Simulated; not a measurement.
# Cr2Sr2F12, r2SCAN: a self-consistent calculation at fixed positions

Program: an electronic-structure code (development build), plane waves with its own PAW datasets. The cell is a known structure type with other elements put in, at an estimated volume. It was generated, and needn't be a real material.

## Input

Lengths are in Å, energies in eV and positions fractional. Keys for the starting density, mixing and convergence are left out.

```yaml
crystal:
  lattice:
    - [3.702278, 5.474127, 0.0]
    - [3.702278, -5.474127, 0.0]
    - [0.0, 0.0, -5.312655]
  atoms:
    - { symbol: Cr, position: [0.25, 0.75, 0.5584] }
    - { symbol: Cr, position: [0.75, 0.25, 0.4416] }
    - { symbol: Sr, position: [0.25, 0.25, 0.0] }
    - { symbol: Sr, position: [0.75, 0.75, 0.0] }
    - { symbol: F, position: [0.43, 0.57, 0.847] }
    - { symbol: F, position: [0.07, 0.93, 0.847] }
    - { symbol: F, position: [0.57, 0.43, 0.153] }
    - { symbol: F, position: [0.93, 0.07, 0.153] }
    - { symbol: F, position: [0.677, 0.927, 0.753] }
    - { symbol: F, position: [0.823, 0.573, 0.753] }
    - { symbol: F, position: [0.927, 0.677, 0.247] }
    - { symbol: F, position: [0.573, 0.823, 0.247] }
    - { symbol: F, position: [0.323, 0.073, 0.247] }
    - { symbol: F, position: [0.177, 0.427, 0.247] }
    - { symbol: F, position: [0.073, 0.323, 0.753] }
    - { symbol: F, position: [0.427, 0.177, 0.753] }
kpoints:
  mp_grid: { grid: [3, 3, 4], shift: [0.5, 0.5, 0.5] }
magnetization:
  spin_polarized: false
scf:
  occupations: { method: fermi_dirac }
  lower_state_search: "off"
hamiltonian:
  pseudopotentials: { kind: paw }
  xc: r2scan
basis:
  ecutwfc: 500
```

## Result

- Free energy: -23573.6817 eV per cell, -1473.3551 eV per atom (its zero depends on the PAW datasets)
- Energy extrapolated to zero smearing: -23573.3191 eV per cell
- Valence electrons: 132
- k-points at the start of the run: 8
- Spin: not polarised

Electrons near each atom are the smooth valence density's integral over a sphere (radii in Å: Cr 1.40, Sr 1.40, F 0.96). The spheres may overlap, only waves up to 11 Å⁻¹ are summed, and the values aren't ionic charges.

| Atom | Electrons |
|---|---|
| Cr 1 | 12.06 |
| Cr 2 | 12.06 |
| Sr 3 | 9.51 |
| Sr 4 | 9.51 |
| F 5 | 6.70 |
| F 6 | 6.70 |
| F 7 | 6.70 |
| F 8 | 6.70 |
| F 9 | 6.69 |
| F 10 | 6.69 |
| F 11 | 6.69 |
| F 12 | 6.69 |
| F 13 | 6.69 |
| F 14 | 6.69 |
| F 15 | 6.69 |
| F 16 | 6.69 |

Long-wave Fourier components of the smooth valence density, as its integral over the cell times exp(-iG·r), in electrons:

| h k l | d, Å | Re | Im |
|---|---|---|---|
| 1 -1 0 | 5.474 | 8.65 | 0.00 |
| 0 0 1 | 5.313 | 9.32 | 0.00 |
| 0 1 1 | 4.016 | -4.88 | 0.00 |
| 0 1 -1 | 4.016 | 4.88 | 0.00 |
| 1 0 1 | 4.016 | 4.88 | 0.00 |
| 1 0 -1 | 4.016 | -4.88 | 0.00 |
| 1 -1 1 | 3.812 | 39.8 | 0.00 |
| 1 -1 -1 | 3.812 | 39.8 | 0.00 |
| 1 1 0 | 3.702 | -5.54 | 0.00 |
| 0 2 0 | 3.067 | -14.0 | 0.00 |
| 2 0 0 | 3.067 | -14.0 | 0.00 |
| 1 1 1 | 3.038 | -14.7 | 0.00 |
| 1 1 -1 | 3.038 | -14.7 | 0.00 |
| 1 -2 1 | 2.787 | 1.03 | 0.00 |

This state isn't known to be the ground state.
